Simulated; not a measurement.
# CsHSiGa, PBE: a self-consistent calculation at fixed positions

Program: an electronic-structure code (development build), plane waves with its own PAW datasets. The cell is a known structure type with other elements put in, then strained and with its atoms displaced. It was generated, and needn't be a real material.

## Input

Lengths are in Å, energies in eV and positions fractional. Keys for the starting density, mixing and convergence are left out.

```yaml
crystal:
  lattice:
    - [4.491654, -0.083508, 0.005423]
    - [-2.318147, 4.046609, -0.007487]
    - [0.006645, -0.006757, 5.650942]
  atoms:
    - { symbol: Cs, position: [0.023641, 0.992417, 0.985165] }
    - { symbol: H, position: [0.718954, 0.369053, 0.927193] }
    - { symbol: Si, position: [0.318615, 0.627224, 0.489265] }
    - { symbol: Ga, position: [0.624533, 0.28422, 0.50519] }
kpoints:
  mp_grid: { grid: [5, 5, 3], shift: [0.0, 0.5, 0.0] }
magnetization:
  spin_polarized: false
scf:
  occupations: { method: fermi_dirac }
  lower_state_search: "off"
hamiltonian:
  pseudopotentials: { kind: paw }
  xc: pbe
basis:
  ecutwfc: 420
```

## Result

- Free energy: -10104.0455 eV per cell, -2526.0114 eV per atom (its zero depends on the PAW datasets)
- Energy extrapolated to zero smearing: -10103.9903 eV per cell
- Valence electrons: 27
- k-points at the start of the run: 38
- Spin: not polarised

Electrons near each atom are the smooth valence density's integral over a sphere (radii in Å: Cs 1.40, H 0.66, Si 1.40, Ga 1.40). The spheres may overlap, only waves up to 11 Å⁻¹ are summed, and the values aren't ionic charges.

| Atom | Electrons |
|---|---|
| Cs 1 | 6.74 |
| H 2 | 0.59 |
| Si 3 | 2.99 |
| Ga 4 | 11.81 |

Long-wave Fourier components of the smooth valence density, as its integral over the cell times exp(-iG·r), in electrons:

| h k l | d, Å | Re | Im |
|---|---|---|---|
| 0 0 1 | 5.651 | -7.03 | 1.22 |
| 0 1 0 | 4.003 | 0.49 | -9.19 |
| 1 -1 0 | 3.978 | -2.21 | -8.56 |
| 1 0 0 | 3.856 | -3.69 | 5.77 |
| 0 1 -1 | 3.270 | 5.33 | 7.84 |
| 0 1 1 | 3.263 | 6.55 | 7.99 |
| 1 -1 1 | 3.258 | 9.25 | 5.45 |
| 1 -1 -1 | 3.248 | 7.82 | 5.51 |
| 1 0 1 | 3.186 | 9.71 | -5.23 |
| 1 0 -1 | 3.184 | 10.9 | -5.30 |
| 0 0 2 | 2.825 | 12.6 | 0.64 |
| 1 -2 0 | 2.332 | 9.39 | -3.03 |
| 0 1 -2 | 2.311 | -0.54 | -7.52 |
| 1 -1 2 | 2.307 | -3.15 | -6.51 |

This state isn't known to be the ground state.
